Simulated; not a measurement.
# Si2S2Hf2, a composed functional: a self-consistent calculation at fixed positions

Program: an electronic-structure code (development build), plane waves with its own PAW datasets. The cell is a known structure type with other elements put in, at an estimated volume. It was generated, and needn't be a real material.

## Input

Lengths are in Å, energies in eV and positions fractional. Keys for the starting density, mixing and convergence are left out.

```yaml
crystal:
  lattice:
    - [3.607916, 0.0, 0.0]
    - [0.0, 3.607916, 0.0]
    - [0.0, 0.0, 8.322896]
  atoms:
    - { symbol: Si, position: [0.0, 0.0, 0.0] }
    - { symbol: Si, position: [0.5, 0.5, 0.0] }
    - { symbol: S, position: [0.5, 0.0, 0.6219] }
    - { symbol: S, position: [0.0, 0.5, 0.3781] }
    - { symbol: Hf, position: [0.5, 0.0, 0.2574] }
    - { symbol: Hf, position: [0.0, 0.5, 0.7426] }
kpoints:
  mp_grid: { grid: [5, 5, 2], shift: [0.0, 0.0, 0.5] }
magnetization:
  spin_polarized: false
scf:
  occupations: { method: cold, width: 0.0286 }
  lower_state_search: "off"
hamiltonian:
  pseudopotentials: { kind: paw }
  xc:
    exchange: { pbe: { weight: 1.0, kappa: 1.179, mu: 0.2782 } }
    correlation: pbe
basis:
  ecutwfc: 420
```

## Result

- Free energy: -34761.5009 eV per cell, -5793.5835 eV per atom (its zero depends on the PAW datasets)
- Energy extrapolated to zero smearing: -34761.5009 eV per cell
- Valence electrons: 72
- k-points at the start of the run: 6
- Spin: not polarised

Electrons near each atom are the smooth valence density's integral over a sphere (radii in Å: Si 1.40, S 1.32, Hf 1.40). The spheres may overlap, only waves up to 11 Å⁻¹ are summed, and the values aren't ionic charges.

| Atom | Electrons |
|---|---|
| Si 1 | 3.59 |
| Si 2 | 3.59 |
| S 3 | 5.40 |
| S 4 | 5.40 |
| Hf 5 | 23.88 |
| Hf 6 | 23.88 |

Long-wave Fourier components of the smooth valence density, as its integral over the cell times exp(-iG·r), in electrons:

| h k l | d, Å | Re | Im |
|---|---|---|---|
| 0 0 1 | 8.323 | -3.18 | 0.00 |
| 0 0 2 | 4.161 | -36.5 | 0.00 |
| 0 1 1 | 3.310 | 0.00 | -32.5 |
| 0 1 -1 | 3.310 | 0.00 | 32.5 |
| 1 0 1 | 3.310 | 0.00 | 32.5 |
| 1 0 -1 | 3.310 | 0.00 | -32.5 |
| 0 0 3 | 2.774 | 8.96 | 0.00 |
| 0 1 2 | 2.726 | 0.00 | -1.55 |
| 0 1 -2 | 2.726 | 0.00 | 1.55 |
| 1 0 2 | 2.726 | 0.00 | 1.55 |
| 1 0 -2 | 2.726 | 0.00 | -1.55 |
| 1 1 0 | 2.551 | -33.3 | 0.00 |
| 1 -1 0 | 2.551 | -33.3 | 0.00 |
| 1 1 1 | 2.439 | 4.77 | 0.00 |

This state isn't known to be the ground state.
